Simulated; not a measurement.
# AuCrS2, r2SCAN: a self-consistent calculation at fixed positions

Program: an electronic-structure code (development build), plane waves with its own PAW datasets. The cell is strained, with displaced atoms. It was generated, and needn't be a real material.

## Input

Lengths are in Å, energies in eV and positions fractional. Keys for the starting density, mixing and convergence are left out.

```yaml
crystal:
  lattice:
    - [1.730391, 3.049837, -0.028462]
    - [-1.742158, 3.056631, 0.013477]
    - [-1.824398, 1.003363, 7.15037]
  atoms:
    - { symbol: Au, position: [0.902759, 0.300504, 0.489091] }
    - { symbol: Cr, position: [0.402025, 0.393403, 0.01258] }
    - { symbol: S, position: [0.932643, 0.057358, 0.838641] }
    - { symbol: S, position: [0.582726, 0.621526, 0.180107] }
kpoints:
  mp_grid: { grid: [6, 6, 3], shift: [0.5, 0.0, 0.5] }
magnetization:
  spin_polarized: true
scf:
  occupations: { method: fermi_dirac }
hamiltonian:
  pseudopotentials: { kind: paw }
  xc: r2scan
basis:
  ecutwfc: 500
```

## Result

- Free energy: -18357.9171 eV per cell, -4589.4793 eV per atom (its zero depends on the PAW datasets)
- Energy extrapolated to zero smearing: -18357.8989 eV per cell
- Valence electrons: 45
- k-points at the start of the run: 54
- Spin: collinear
- Total spin moment of the cell: about 2.9 μB

Electrons near each atom are the smooth valence density's integral over a sphere (radii in Å: Au 1.40, Cr 1.40, S 1.32). The spheres may overlap, only waves up to 11 Å⁻¹ are summed, and the values aren't ionic charges. The spin moments are the program's own, from other spheres that don't overlap.

| Atom | Electrons | Spin moment, μB |
|---|---|---|
| Au 1 | 17.80 | 0.01 |
| Cr 2 | 14.21 | 2.13 |
| S 3 | 5.60 | -0.01 |
| S 4 | 5.95 | -0.03 |

Long-wave Fourier components of the smooth valence density, as its integral over the cell times exp(-iG·r), in electrons:

| h k l | d, Å | Re | Im |
|---|---|---|---|
| 0 0 1 | 7.130 | 0.46 | -2.47 |
| 0 0 2 | 3.565 | 19.9 | 0.67 |
| 1 1 0 | 3.025 | 9.55 | -4.61 |
| 0 1 1 | 3.001 | -2.04 | 10.2 |
| 1 0 0 | 2.974 | 1.98 | 3.66 |
| 1 1 1 | 2.932 | -1.38 | 19.8 |
| 1 0 -1 | 2.918 | -16.8 | -14.6 |
| 0 1 0 | 2.895 | -10.2 | -15.5 |
| 1 1 -1 | 2.657 | 2.81 | 16.6 |
| 0 1 2 | 2.653 | -7.54 | -12.1 |
| 1 0 1 | 2.599 | -14.8 | -6.81 |
| 1 0 -2 | 2.491 | 2.98 | -4.85 |
| 1 1 2 | 2.479 | 5.17 | 0.72 |
| 0 1 -1 | 2.448 | -3.53 | 1.11 |

This state isn't known to be the ground state.
